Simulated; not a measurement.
# Mo4Se8Ga, r2SCAN: a self-consistent calculation at fixed positions

Program: an electronic-structure code (development build), plane waves with its own PAW datasets. The cell matches entry 1008243 of the Crystallography Open Database, at 0.996 times its volume per atom.

## Input

Lengths are in Å, energies in eV and positions fractional. Keys for the starting density, mixing and convergence are left out.

```yaml
crystal:
  lattice:
    - [0.0, 5.07380386, 5.07380386]
    - [5.07380386, 0.0, 5.07380386]
    - [5.07380386, 5.07380386, 0.0]
  atoms:
    - { symbol: Mo, position: [0.3995, 0.3995, 0.3995] }
    - { symbol: Mo, position: [0.8015, 0.3995, 0.3995] }
    - { symbol: Mo, position: [0.3995, 0.3995, 0.8015] }
    - { symbol: Mo, position: [0.3995, 0.8015, 0.3995] }
    - { symbol: Se, position: [0.6361, 0.6361, 0.6361] }
    - { symbol: Se, position: [0.0917, 0.6361, 0.6361] }
    - { symbol: Se, position: [0.6361, 0.6361, 0.0917] }
    - { symbol: Se, position: [0.6361, 0.0917, 0.6361] }
    - { symbol: Se, position: [0.1365, 0.1365, 0.1365] }
    - { symbol: Se, position: [0.5905, 0.1365, 0.1365] }
    - { symbol: Se, position: [0.1365, 0.1365, 0.5905] }
    - { symbol: Se, position: [0.1365, 0.5905, 0.1365] }
    - { symbol: Ga, position: [0.0, 0.0, 0.0] }
kpoints:
  mp_grid: { grid: [3, 3, 3], shift: [0.0, 0.0, 0.0] }
magnetization:
  spin_polarized: false
scf:
  occupations: { method: fermi_dirac }
  lower_state_search: "off"
hamiltonian:
  pseudopotentials: { kind: paw }
  xc: r2scan
basis:
  ecutwfc: 500
```

## Result

- Free energy: -67494.7411 eV per cell, -5191.9032 eV per atom (its zero depends on the PAW datasets)
- Energy extrapolated to zero smearing: -67494.6205 eV per cell
- Valence electrons: 197
- k-points at the start of the run: 4
- Spin: not polarised

Electrons near each atom are the smooth valence density's integral over a sphere (radii in Å: Mo 1.40, Se 1.40, Ga 1.40). The spheres may overlap, only waves up to 11 Å⁻¹ are summed, and the values aren't ionic charges.

| Atom | Electrons |
|---|---|
| Mo 1 | 12.84 |
| Mo 2 | 12.84 |
| Mo 3 | 12.84 |
| Mo 4 | 12.84 |
| Se 5 | 15.32 |
| Se 6 | 15.32 |
| Se 7 | 15.32 |
| Se 8 | 15.32 |
| Se 9 | 15.19 |
| Se 10 | 15.19 |
| Se 11 | 15.19 |
| Se 12 | 15.19 |
| Ga 13 | 12.25 |

Long-wave Fourier components of the smooth valence density, as its integral over the cell times exp(-iG·r), in electrons:

| h k l | d, Å | Re | Im |
|---|---|---|---|
| 0 0 1 | 5.859 | -13.4 | -9.79 |
| 0 1 0 | 5.859 | -13.4 | -9.79 |
| 1 0 0 | 5.859 | -13.4 | -9.79 |
| 1 1 1 | 5.859 | -13.4 | 9.79 |
| 0 1 1 | 5.074 | 9.14 | 0.00 |
| 1 0 1 | 5.074 | 9.14 | 0.00 |
| 1 1 0 | 5.074 | 9.14 | 0.00 |
| 1 1 2 | 3.588 | 15.1 | 0.00 |
| 1 2 1 | 3.588 | 15.1 | 0.00 |
| 1 -1 0 | 3.588 | 15.1 | 0.00 |
| 2 1 1 | 3.588 | 15.1 | 0.00 |
| 0 1 -1 | 3.588 | 15.1 | 0.00 |
| 1 0 -1 | 3.588 | 15.1 | 0.00 |
| 0 1 2 | 3.060 | 15.6 | -10.3 |

This state isn't known to be the ground state.
